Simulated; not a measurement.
# Tl2La6, r2SCAN: a self-consistent calculation at fixed positions

Program: an electronic-structure code (development build), plane waves with its own PAW datasets. The cell is strained, with displaced atoms. It was generated, and needn't be a real material.

## Input

Lengths are in Å, energies in eV and positions fractional. Keys for the starting density, mixing and convergence are left out.

```yaml
crystal:
  lattice:
    - [10.115727, 0.017831, 0.125494]
    - [0.008916, 5.109917, -0.075128]
    - [0.062747, -0.075128, 5.146747]
  atoms:
    - { symbol: Tl, position: [0.992207, 0.036548, 0.989975] }
    - { symbol: Tl, position: [0.502835, 0.998997, 0.012304] }
    - { symbol: La, position: [0.005027, 0.541933, 0.52778] }
    - { symbol: La, position: [0.512876, 0.527825, 0.511513] }
    - { symbol: La, position: [0.241077, 0.981865, 0.508164] }
    - { symbol: La, position: [0.759302, 0.991322, 0.491037] }
    - { symbol: La, position: [0.252734, 0.506417, 0.998522] }
    - { symbol: La, position: [0.770025, 0.519164, 0.015067] }
kpoints:
  mp_grid: { grid: [2, 4, 4], shift: [0.5, 0.0, 0.5] }
magnetization:
  spin_polarized: false
scf:
  occupations: { method: fermi_dirac }
  lower_state_search: "off"
hamiltonian:
  pseudopotentials: { kind: paw }
  xc: r2scan
basis:
  ecutwfc: 500
```

## Result

- Free energy: -60507.6736 eV per cell, -7563.4592 eV per atom (its zero depends on the PAW datasets)
- Energy extrapolated to zero smearing: -60507.5199 eV per cell
- Valence electrons: 92
- k-points at the start of the run: 16
- Spin: not polarised

Electrons near each atom are the smooth valence density's integral over a sphere (radii in Å: Tl 1.40, La 1.40). The spheres may overlap, only waves up to 11 Å⁻¹ are summed, and the values aren't ionic charges.

| Atom | Electrons |
|---|---|
| Tl 1 | 11.41 |
| Tl 2 | 11.35 |
| La 3 | 8.32 |
| La 4 | 8.24 |
| La 5 | 8.27 |
| La 6 | 8.28 |
| La 7 | 8.25 |
| La 8 | 8.28 |

Long-wave Fourier components of the smooth valence density, as its integral over the cell times exp(-iG·r), in electrons:

| h k l | d, Å | Re | Im |
|---|---|---|---|
| 1 0 0 | 10.113 | 2.24 | 1.23 |
| 0 0 1 | 5.144 | 5.86 | 1.02 |
| 0 1 0 | 5.108 | 5.88 | 3.43 |
| 2 0 0 | 5.057 | 5.97 | 1.12 |
| 1 0 1 | 4.631 | 1.43 | 2.24 |
| 1 1 0 | 4.567 | -0.22 | -1.08 |
| 1 -1 0 | 4.552 | -0.08 | 1.94 |
| 1 0 -1 | 4.540 | -1.44 | -1.74 |
| 0 1 -1 | 3.679 | 5.99 | -3.24 |
| 2 0 1 | 3.651 | 6.76 | 4.77 |
| 2 1 0 | 3.601 | 6.61 | -1.10 |
| 2 -1 0 | 3.587 | 6.01 | 1.49 |
| 0 1 1 | 3.573 | 5.75 | -5.04 |
| 2 0 -1 | 3.562 | 6.32 | 1.49 |

This state isn't known to be the ground state.
